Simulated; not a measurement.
# ZrRb2Cl6, r2SCAN: a self-consistent calculation at fixed positions

Program: an electronic-structure code (development build), plane waves with its own PAW datasets. The cell matches entry 1010195 of the Crystallography Open Database, at 1.039 times its volume per atom.

## Input

Lengths are in Å, energies in eV and positions fractional. Keys for the starting density, mixing and convergence are left out.

```yaml
crystal:
  lattice:
    - [0.0, 5.15396354, 5.15396354]
    - [5.15396354, 0.0, 5.15396354]
    - [5.15396354, 5.15396354, 0.0]
  atoms:
    - { symbol: Zr, position: [0.0, 0.0, 0.0] }
    - { symbol: Rb, position: [0.25, 0.25, 0.25] }
    - { symbol: Rb, position: [0.75, 0.75, 0.75] }
    - { symbol: Cl, position: [0.76, 0.24, 0.24] }
    - { symbol: Cl, position: [0.24, 0.76, 0.24] }
    - { symbol: Cl, position: [0.24, 0.76, 0.76] }
    - { symbol: Cl, position: [0.76, 0.24, 0.76] }
    - { symbol: Cl, position: [0.24, 0.24, 0.76] }
    - { symbol: Cl, position: [0.76, 0.76, 0.24] }
kpoints:
  mp_grid: { grid: [3, 3, 3], shift: [0.0, 0.0, 0.0] }
magnetization:
  spin_polarized: false
scf:
  occupations: { method: methfessel_paxton, width: 0.0136 }
  lower_state_search: "off"
hamiltonian:
  pseudopotentials: { kind: paw }
  xc: r2scan
basis:
  ecutwfc: 500
```

## Result

- Free energy: -17272.6657 eV per cell, -1919.1851 eV per atom (its zero depends on the PAW datasets)
- Energy extrapolated to zero smearing: -17272.6657 eV per cell
- Valence electrons: 72
- k-points at the start of the run: 4
- Spin: not polarised

Electrons near each atom are the smooth valence density's integral over a sphere (radii in Å: Zr 1.40, Rb 1.40, Cl 1.28). The spheres may overlap, only waves up to 11 Å⁻¹ are summed, and the values aren't ionic charges.

| Atom | Electrons |
|---|---|
| Zr 1 | 9.92 |
| Rb 2 | 7.43 |
| Rb 3 | 7.43 |
| Cl 4 | 6.26 |
| Cl 5 | 6.26 |
| Cl 6 | 6.26 |
| Cl 7 | 6.26 |
| Cl 8 | 6.26 |
| Cl 9 | 6.26 |

Long-wave Fourier components of the smooth valence density, as its integral over the cell times exp(-iG·r), in electrons:

| h k l | d, Å | Re | Im |
|---|---|---|---|
| 0 0 1 | 5.951 | 11.7 | 0.00 |
| 0 1 0 | 5.951 | 11.7 | 0.00 |
| 1 0 0 | 5.951 | 11.7 | 0.00 |
| 1 1 1 | 5.951 | 11.7 | 0.00 |
| 0 1 1 | 5.154 | 7.08 | 0.00 |
| 1 0 1 | 5.154 | 7.08 | 0.00 |
| 1 1 0 | 5.154 | 7.08 | 0.00 |
| 1 2 1 | 3.644 | 8.49 | 0.00 |
| 2 1 1 | 3.644 | 8.49 | 0.00 |
| 0 1 -1 | 3.644 | 8.49 | 0.00 |
| 1 0 -1 | 3.644 | 8.49 | 0.00 |
| 1 1 2 | 3.644 | 8.49 | 0.00 |
| 1 -1 0 | 3.644 | 8.49 | 0.00 |
| 0 1 2 | 3.108 | 5.49 | 0.00 |

This state isn't known to be the ground state.
